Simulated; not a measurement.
# Ba12O12, r2SCAN +U: a self-consistent calculation at fixed positions

Program: an electronic-structure code (development build), plane waves with its own PAW datasets. The cell is a crystal's, with a point defect. It was generated, and needn't be a real material.

## Input

Lengths are in Å, energies in eV and positions fractional. Keys for the starting density, mixing and convergence are left out.

```yaml
crystal:
  lattice:
    - [0.0, 5.56552631, 5.56552631]
    - [5.56552631, 0.0, 5.56552631]
    - [8.34828947, 8.34828947, 0.0]
  atoms:
    - { symbol: Ba, position: [0.0, 0.0, 0.0] }
    - { symbol: Ba, position: [0.0, 0.0, 0.333333333] }
    - { symbol: Ba, position: [0.006282465, 0.006282465, 0.662478357] }
    - { symbol: Ba, position: [0.006282465, 0.493717535, 0.00418831] }
    - { symbol: Ba, position: [0.0, 0.5, 0.333333333] }
    - { symbol: Ba, position: [0.006282465, 0.493717535, 0.662478357] }
    - { symbol: Ba, position: [0.493717535, 0.006282465, 0.00418831] }
    - { symbol: Ba, position: [0.5, 0.0, 0.333333333] }
    - { symbol: Ba, position: [0.493717535, 0.006282465, 0.662478357] }
    - { symbol: Ba, position: [0.493717535, 0.493717535, 0.00418831] }
    - { symbol: Ba, position: [0.5, 0.5, 0.333333333] }
    - { symbol: Ba, position: [0.5, 0.5, 0.666666667] }
    - { symbol: O, position: [0.25, 0.25, 0.166666667] }
    - { symbol: O, position: [0.25, 0.25, 0.5] }
    - { symbol: O, position: [0.25, 0.25, 0.833333333] }
    - { symbol: O, position: [0.25, 0.75, 0.166666667] }
    - { symbol: O, position: [0.25, 0.75, 0.5] }
    - { symbol: O, position: [0.25, 0.75, 0.833333333] }
    - { symbol: O, position: [0.75, 0.25, 0.166666667] }
    - { symbol: O, position: [0.75, 0.25, 0.5] }
    - { symbol: O, position: [0.75, 0.25, 0.833333333] }
    - { symbol: O, position: [0.75, 0.75, 0.166666667] }
    - { symbol: O, position: [0.75, 0.75, 0.5] }
    - { symbol: O, position: [0.75, 0.75, 0.833333333], spin: 1.0 }
kpoints:
  mp_grid: { grid: [3, 3, 2], shift: [0.5, 0.5, 0.0] }
magnetization:
  spin_polarized: true
scf:
  occupations: { method: fermi_dirac }
hamiltonian:
  pseudopotentials: { kind: paw }
  xc: r2scan
  hubbard:
    projectors: all-electron-ortho-atomic
    sites: [{ species: O, l: p, u_eff: 8.59 }]
basis:
  ecutwfc: 500
total_charge: 1
```

## Result

- Free energy: -78417.6456 eV per cell, -3267.4019 eV per atom (its zero depends on the PAW datasets)
- Energy extrapolated to zero smearing: -78417.6456 eV per cell
- Valence electrons: 191
- k-points at the start of the run: 8
- Spin: collinear
- Total spin moment of the cell: about 1.0 μB

Electrons near each atom are the smooth valence density's integral over a sphere (radii in Å: Ba 1.40, O 0.95). The spheres may overlap, only waves up to 11 Å⁻¹ are summed, and the values aren't ionic charges. The spin moments are the program's own, from other spheres that don't overlap.

| Atom | Electrons | Spin moment, μB |
|---|---|---|
| Ba 1 | 7.35 | 0.00 |
| Ba 2 | 7.35 | 0.00 |
| Ba 3 | 7.35 | 0.01 |
| Ba 4 | 7.35 | 0.00 |
| Ba 5 | 7.35 | 0.00 |
| Ba 6 | 7.35 | 0.00 |
| Ba 7 | 7.35 | 0.00 |
| Ba 8 | 7.35 | 0.00 |
| Ba 9 | 7.35 | 0.00 |
| Ba 10 | 7.35 | 0.01 |
| Ba 11 | 7.35 | 0.00 |
| Ba 12 | 7.35 | 0.00 |
| O 13 | 5.74 | 0.00 |
| O 14 | 5.74 | 0.00 |
| O 15 | 5.72 | 0.00 |
| O 16 | 5.72 | 0.00 |
| O 17 | 5.72 | 0.00 |
| O 18 | 5.72 | 0.00 |
| O 19 | 5.72 | 0.00 |
| O 20 | 5.72 | 0.00 |
| O 21 | 5.72 | 0.00 |
| O 22 | 5.72 | 0.00 |
| O 23 | 5.72 | 0.00 |
| O 24 | 5.48 | 0.93 |

Long-wave Fourier components of the smooth valence density, as its integral over the cell times exp(-iG·r), in electrons:

| h k l | d, Å | Re | Im |
|---|---|---|---|
| 0 0 1 | 9.640 | -0.74 | -1.27 |
| 1 1 1 | 6.816 | 0.86 | 1.48 |
| 1 0 1 | 6.426 | 0.96 | -0.55 |
| 0 1 1 | 6.426 | 0.96 | -0.55 |
| 1 0 0 | 6.426 | 0.00 | -2.07 |
| 0 1 0 | 6.426 | 0.00 | -2.07 |
| 1 1 2 | 5.566 | -0.95 | 1.65 |
| 1 1 0 | 5.566 | 0.40 | 0.00 |
| 0 0 2 | 4.820 | 0.96 | -1.67 |
| 0 1 2 | 4.676 | 0.06 | 0.04 |
| 1 0 2 | 4.676 | 0.06 | 0.04 |
| 0 1 -1 | 4.676 | -0.98 | -0.57 |
| 1 0 -1 | 4.676 | -0.98 | -0.57 |
| 1 1 3 | 3.935 | -0.33 | 0.00 |

This state isn't known to be the ground state.
